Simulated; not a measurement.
# In2Ba2, PBE: a self-consistent calculation at fixed positions

Program: an electronic-structure code (development build), plane waves with its own PAW datasets. The cell is a known structure type with other elements put in, at an estimated volume. It was generated, and needn't be a real material.

## Input

Lengths are in Å, energies in eV and positions fractional. Keys for the starting density, mixing and convergence are left out.

```yaml
crystal:
  lattice:
    - [5.256186, 0.0, 0.0]
    - [2.628093, -6.179235, 0.0]
    - [0.0, 0.0, -4.602875]
  atoms:
    - { symbol: In, position: [0.425, 0.15, 0.75] }
    - { symbol: In, position: [0.575, 0.85, 0.25] }
    - { symbol: Ba, position: [0.132, 0.736, 0.75] }
    - { symbol: Ba, position: [0.868, 0.264, 0.25] }
kpoints:
  mp_grid: { grid: [4, 3, 4], shift: [0.0, 0.0, 0.0] }
magnetization:
  spin_polarized: false
scf:
  occupations: { method: fermi_dirac, width: 0.0141 }
  lower_state_search: "off"
hamiltonian:
  pseudopotentials: { kind: paw }
  xc: pbe
basis:
  ecutwfc: 420
```

## Result

- Free energy: -23096.0667 eV per cell, -5774.0167 eV per atom (its zero depends on the PAW datasets)
- Energy extrapolated to zero smearing: -23096.0645 eV per cell
- Valence electrons: 46
- k-points at the start of the run: 21
- Spin: not polarised

Electrons near each atom are the smooth valence density's integral over a sphere (radii in Å: In 1.40, Ba 1.40). The spheres may overlap, only waves up to 11 Å⁻¹ are summed, and the values aren't ionic charges.

| Atom | Electrons |
|---|---|
| In 1 | 11.52 |
| In 2 | 11.52 |
| Ba 3 | 7.39 |
| Ba 4 | 7.39 |

Long-wave Fourier components of the smooth valence density, as its integral over the cell times exp(-iG·r), in electrons:

| h k l | d, Å | Re | Im |
|---|---|---|---|
| 0 1 0 | 6.179 | 12.0 | 0.00 |
| 1 0 0 | 4.837 | -9.97 | 0.00 |
| 1 1 0 | 4.837 | -9.99 | 0.00 |
| 0 1 1 | 3.691 | 5.13 | 0.00 |
| 0 1 -1 | 3.691 | -5.13 | 0.00 |
| 1 0 1 | 3.334 | 13.6 | 0.00 |
| 1 0 -1 | 3.334 | -13.6 | 0.00 |
| 1 1 1 | 3.334 | -13.6 | 0.00 |
| 1 1 -1 | 3.334 | 13.6 | 0.00 |
| 1 2 0 | 3.242 | -8.65 | 0.00 |
| 1 -1 0 | 3.242 | -8.65 | 0.00 |
| 0 2 0 | 3.090 | -12.0 | 0.00 |
| 1 2 1 | 2.651 | -16.3 | 0.00 |
| 1 2 -1 | 2.651 | 16.3 | 0.00 |

This state isn't known to be the ground state.
